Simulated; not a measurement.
# KBi3Ga2S8, r2SCAN: a self-consistent calculation at fixed positions

Program: an electronic-structure code (development build), plane waves with its own PAW datasets. The cell is a known structure type with other elements put in, then strained and with its atoms displaced. It was generated, and needn't be a real material.

## Input

Lengths are in Å, energies in eV and positions fractional. Keys for the starting density, mixing and convergence are left out.

```yaml
crystal:
  lattice:
    - [3.934461, 6.857302, 0.064518]
    - [-3.990385, 6.88959, -0.091561]
    - [0.125691, -0.012574, 6.450685]
  atoms:
    - { symbol: K, position: [0.987195, 0.983368, 0.501835] }
    - { symbol: Bi, position: [0.529307, 0.4521, 0.985402] }
    - { symbol: Bi, position: [0.985779, 0.505569, 0.011127] }
    - { symbol: Bi, position: [0.491447, 0.010521, 0.007442] }
    - { symbol: Ga, position: [0.65403, 0.679702, 0.611047] }
    - { symbol: Ga, position: [0.33534, 0.325025, 0.394393] }
    - { symbol: S, position: [0.655813, 0.669459, 0.201383] }
    - { symbol: S, position: [0.315072, 0.349438, 0.774527] }
    - { symbol: S, position: [0.826757, 0.336248, 0.766734] }
    - { symbol: S, position: [0.811789, 0.871791, 0.792051] }
    - { symbol: S, position: [0.353156, 0.810904, 0.755775] }
    - { symbol: S, position: [0.187387, 0.671817, 0.223219] }
    - { symbol: S, position: [0.623396, 0.194658, 0.250554] }
    - { symbol: S, position: [0.164585, 0.177081, 0.238479] }
kpoints:
  mp_grid: { grid: [3, 3, 3], shift: [0.0, 0.5, 0.5] }
magnetization:
  spin_polarized: false
scf:
  occupations: { method: fermi_dirac }
  lower_state_search: "off"
hamiltonian:
  pseudopotentials: { kind: paw }
  xc: r2scan
basis:
  ecutwfc: 500
```

## Result

- Free energy: -53608.2572 eV per cell, -3829.1612 eV per atom (its zero depends on the PAW datasets)
- Energy extrapolated to zero smearing: -53608.2549 eV per cell
- Valence electrons: 128
- k-points at the start of the run: 14
- Spin: not polarised

Electrons near each atom are the smooth valence density's integral over a sphere (radii in Å: K 1.40, Bi 1.40, Ga 1.40, S 1.32). The spheres may overlap, only waves up to 11 Å⁻¹ are summed, and the values aren't ionic charges.

| Atom | Electrons |
|---|---|
| K 1 | 7.94 |
| Bi 2 | 12.86 |
| Bi 3 | 12.72 |
| Bi 4 | 12.77 |
| Ga 5 | 11.82 |
| Ga 6 | 12.08 |
| S 7 | 5.39 |
| S 8 | 5.40 |
| S 9 | 5.38 |
| S 10 | 5.29 |
| S 11 | 5.31 |
| S 12 | 5.24 |
| S 13 | 5.52 |
| S 14 | 5.33 |

Long-wave Fourier components of the smooth valence density, as its integral over the cell times exp(-iG·r), in electrons:

| h k l | d, Å | Re | Im |
|---|---|---|---|
| 0 1 0 | 6.886 | -16.0 | -3.62 |
| 1 1 0 | 6.873 | -16.5 | 2.29 |
| 1 0 0 | 6.839 | -20.3 | 2.04 |
| 0 0 1 | 6.447 | 17.4 | 0.15 |
| 0 1 -1 | 4.793 | 1.73 | -2.54 |
| 1 0 1 | 4.768 | -22.0 | 2.28 |
| 1 1 -1 | 4.711 | -21.4 | -2.96 |
| 1 1 1 | 4.694 | 1.42 | 2.46 |
| 0 1 1 | 4.624 | -22.7 | -2.65 |
| 1 0 -1 | 4.618 | 4.61 | 4.10 |
| 1 2 0 | 3.980 | 17.2 | 1.39 |
| 1 -1 0 | 3.960 | 15.6 | -3.85 |
| 2 1 0 | 3.953 | 16.5 | 1.52 |
| 0 2 0 | 3.443 | 5.81 | 6.08 |

This state isn't known to be the ground state.
